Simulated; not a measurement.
# BrSmBi2O4, PBE: a self-consistent calculation at fixed positions

Program: an electronic-structure code (development build), plane waves with its own PAW datasets. The cell matches entry 1526512 of the Crystallography Open Database, at 1.013 times its volume per atom.

## Input

Lengths are in Å, energies in eV and positions fractional. Keys for the starting density, mixing and convergence are left out.

```yaml
crystal:
  lattice:
    - [3.92552615, 0.0, 0.0]
    - [0.0, 3.92552615, 0.0]
    - [0.0, 0.0, 9.23428702]
  atoms:
    - { symbol: Br, position: [0.0, 0.0, 0.5] }
    - { symbol: Sm, position: [0.0, 0.0, 0.0], spin: 5.0 }
    - { symbol: Bi, position: [0.5, 0.5, 0.7256] }
    - { symbol: Bi, position: [0.5, 0.5, 0.2744] }
    - { symbol: O, position: [0.5, 0.0, 0.841] }
    - { symbol: O, position: [0.0, 0.5, 0.841] }
    - { symbol: O, position: [0.5, 0.0, 0.159] }
    - { symbol: O, position: [0.0, 0.5, 0.159] }
kpoints:
  mp_grid: { grid: [5, 5, 2], shift: [0.0, 0.0, 0.5] }
magnetization:
  spin_polarized: true
scf:
  occupations: { method: fermi_dirac }
  lower_state_search: "off"
hamiltonian:
  pseudopotentials: { kind: paw }
  xc: pbe
basis:
  ecutwfc: 420
```

## Result

- Free energy: -38095.3298 eV per cell, -4761.9162 eV per atom (its zero depends on the PAW datasets)
- Energy extrapolated to zero smearing: -38095.2477 eV per cell
- Valence electrons: 77
- k-points at the start of the run: 6
- Spin: collinear
- Total spin moment of the cell: about 5.0 μB

Electrons near each atom are the smooth valence density's integral over a sphere (radii in Å: Br 1.40, Sm 1.40, Bi 1.40, O 0.95). The spheres may overlap, only waves up to 11 Å⁻¹ are summed, and the values aren't ionic charges. The spin moments are the program's own, from other spheres that don't overlap.

| Atom | Electrons | Spin moment, μB |
|---|---|---|
| Br 1 | 6.07 | 0.00 |
| Sm 2 | 13.67 | 5.00 |
| Bi 3 | 12.73 | 0.00 |
| Bi 4 | 12.73 | 0.00 |
| O 5 | 5.68 | -0.04 |
| O 6 | 5.68 | -0.04 |
| O 7 | 5.68 | -0.04 |
| O 8 | 5.68 | -0.04 |

Long-wave Fourier components of the smooth valence density, as its integral over the cell times exp(-iG·r), in electrons:

| h k l | d, Å | Re | Im |
|---|---|---|---|
| 0 0 1 | 9.234 | 16.8 | 0.00 |
| 0 0 2 | 4.617 | -13.1 | 0.00 |
| 0 1 0 | 3.925 | -4.60 | 0.00 |
| 1 0 0 | 3.925 | -4.60 | 0.00 |
| 0 1 1 | 3.613 | 9.29 | 0.00 |
| 0 1 -1 | 3.613 | 9.29 | 0.00 |
| 1 0 1 | 3.613 | 9.29 | 0.00 |
| 1 0 -1 | 3.613 | 9.29 | 0.00 |
| 0 0 3 | 3.078 | -5.14 | 0.00 |
| 0 1 2 | 2.991 | 26.4 | 0.00 |
| 0 1 -2 | 2.991 | 26.4 | 0.00 |
| 1 0 2 | 2.991 | 26.4 | 0.00 |
| 1 0 -2 | 2.991 | 26.4 | 0.00 |
| 1 1 0 | 2.776 | 7.66 | 0.00 |

This state isn't known to be the ground state. An open f shell has many self-consistent states, and a run often ends in a higher one.
